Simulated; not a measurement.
# Ga2Ge, a composed functional: a self-consistent calculation at fixed positions

Program: an electronic-structure code (development build), plane waves with its own PAW datasets. The cell is a known structure type with other elements put in, at an estimated volume. It was generated, and needn't be a real material.

## Input

Lengths are in Å, energies in eV and positions fractional. Keys for the starting density, mixing and convergence are left out.

```yaml
crystal:
  lattice:
    - [4.008591, 0.0, 0.0]
    - [-2.004295, 3.471545, 0.0]
    - [0.0, 0.0, 3.850357]
  atoms:
    - { symbol: Ga, position: [0.3333, 0.6667, 0.5] }
    - { symbol: Ga, position: [0.6666, 0.3333, 0.5] }
    - { symbol: Ge, position: [0.0, 0.0, 0.0] }
kpoints:
  mp_grid: { grid: [5, 5, 5], shift: [0.0, 0.0, 0.0] }
magnetization:
  spin_polarized: false
scf:
  occupations: { method: fermi_dirac }
  lower_state_search: "off"
hamiltonian:
  pseudopotentials: { kind: paw }
  xc: { exchange: rpbe, correlation: none }
basis:
  ecutwfc: 420
```

## Result

- Free energy: -11751.4952 eV per cell, -3917.1651 eV per atom (its zero depends on the PAW datasets)
- Energy extrapolated to zero smearing: -11751.4788 eV per cell
- Valence electrons: 40
- k-points at the start of the run: 27
- Spin: not polarised

Electrons near each atom are the smooth valence density's integral over a sphere (radii in Å: Ga 1.40, Ge 1.40). The spheres may overlap, only waves up to 11 Å⁻¹ are summed, and the values aren't ionic charges.

| Atom | Electrons |
|---|---|
| Ga 1 | 12.32 |
| Ga 2 | 12.32 |
| Ge 3 | 12.62 |

Long-wave Fourier components of the smooth valence density, as its integral over the cell times exp(-iG·r), in electrons:

| h k l | d, Å | Re | Im |
|---|---|---|---|
| 0 0 1 | 3.850 | -9.58 | 0.00 |
| 0 1 0 | 3.471 | 0.61 | 0.00 |
| 1 -1 0 | 3.471 | 0.60 | 0.00 |
| 1 0 0 | 3.471 | 0.60 | 0.00 |
| 0 1 1 | 2.578 | 17.1 | 0.00 |
| 0 1 -1 | 2.578 | 17.1 | 0.00 |
| 1 0 1 | 2.578 | 17.1 | 0.00 |
| 1 0 -1 | 2.578 | 17.1 | 0.00 |
| 1 -1 1 | 2.578 | 17.1 | 0.00 |
| 1 -1 -1 | 2.578 | 17.1 | 0.00 |
| 1 -2 0 | 2.004 | 21.0 | 0.00 |
| 1 1 0 | 2.004 | 21.0 | 0.00 |
| 2 -1 0 | 2.004 | 21.0 | 0.01 |
| 0 0 2 | 1.925 | 20.5 | 0.00 |

This state isn't known to be the ground state.
